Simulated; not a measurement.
# La12In4Ge, a composed functional: a self-consistent calculation at fixed positions

Program: an electronic-structure code (development build), plane waves with its own PAW datasets. The cell is a crystal's, with a point defect. It was generated, and needn't be a real material.

## Input

Lengths are in Å, energies in eV and positions fractional. Keys for the starting density, mixing and convergence are left out.

```yaml
crystal:
  lattice:
    - [10.716495, -0.056162, 0.282248]
    - [-0.056162, 9.945642, -0.127991]
    - [0.141124, -0.063995, 5.368984]
  atoms:
    - { symbol: La, position: [0.99796, 0.255905, 0.507371] }
    - { symbol: La, position: [0.99544, 0.744997, 0.506144] }
    - { symbol: La, position: [0.495481, 0.251643, 0.508177] }
    - { symbol: La, position: [0.498251, 0.754786, 0.488287] }
    - { symbol: La, position: [0.253253, 0.003629, 0.513723] }
    - { symbol: La, position: [0.245474, 0.496767, 0.48239] }
    - { symbol: La, position: [0.759591, 0.003225, 0.517925] }
    - { symbol: La, position: [0.736284, 0.496524, 0.497683] }
    - { symbol: La, position: [0.248642, 0.249489, 0.996952] }
    - { symbol: La, position: [0.253599, 0.753515, 0.977395] }
    - { symbol: La, position: [0.741541, 0.241989, 0.992604] }
    - { symbol: La, position: [0.746027, 0.740167, 0.984272] }
    - { symbol: In, position: [0.994007, 0.004968, 0.012207] }
    - { symbol: In, position: [0.997848, 0.498991, 0.997534] }
    - { symbol: In, position: [0.500375, 0.999651, 0.997362] }
    - { symbol: In, position: [0.496003, 0.49624, 0.009503] }
    - { symbol: Ge, position: [0.27268, 0.499839, 0.978351] }
kpoints:
  mp_grid: { grid: [2, 2, 4], shift: [0.0, 0.0, 0.5] }
magnetization:
  spin_polarized: false
scf:
  occupations: { method: gaussian, width: 0.0207 }
  lower_state_search: "off"
hamiltonian:
  pseudopotentials: { kind: paw }
  xc: { exchange: r2scan, correlation: pbe }
basis:
  ecutwfc: 500
```

## Result

- Free energy: -101918.3331 eV per cell, -5995.1961 eV per atom (its zero depends on the PAW datasets)
- Energy extrapolated to zero smearing: -101918.3304 eV per cell
- Valence electrons: 198
- k-points at the start of the run: 8
- Spin: not polarised

Electrons near each atom are the smooth valence density's integral over a sphere (radii in Å: La 1.40, In 1.40, Ge 1.40). The spheres may overlap, only waves up to 11 Å⁻¹ are summed, and the values aren't ionic charges.

| Atom | Electrons |
|---|---|
| La 1 | 8.20 |
| La 2 | 8.19 |
| La 3 | 8.21 |
| La 4 | 8.20 |
| La 5 | 8.22 |
| La 6 | 8.42 |
| La 7 | 8.23 |
| La 8 | 8.24 |
| La 9 | 8.41 |
| La 10 | 8.38 |
| La 11 | 8.21 |
| La 12 | 8.20 |
| In 13 | 11.40 |
| In 14 | 11.41 |
| In 15 | 11.41 |
| In 16 | 11.55 |
| Ge 17 | 13.79 |

Long-wave Fourier components of the smooth valence density, as its integral over the cell times exp(-iG·r), in electrons:

| h k l | d, Å | Re | Im |
|---|---|---|---|
| 1 0 0 | 10.705 | -3.03 | -13.1 |
| 0 1 0 | 9.943 | -13.8 | -1.61 |
| 1 -1 0 | 7.322 | 2.22 | 13.5 |
| 1 1 0 | 7.250 | 1.56 | 13.1 |
| 0 0 1 | 5.362 | 24.8 | 3.98 |
| 2 0 0 | 5.353 | 0.74 | 4.80 |
| 0 2 0 | 4.971 | 25.0 | -0.66 |
| 1 0 1 | 4.898 | -1.38 | -11.3 |
| 0 1 -1 | 4.768 | -11.0 | -0.59 |
| 2 -1 0 | 4.733 | 11.9 | -0.67 |
| 1 0 -1 | 4.697 | -3.07 | -11.8 |
| 2 1 0 | 4.694 | 10.3 | -0.71 |
| 0 1 1 | 4.672 | -11.5 | 0.34 |
| 1 -2 0 | 4.526 | -2.95 | -9.85 |

This state isn't known to be the ground state.
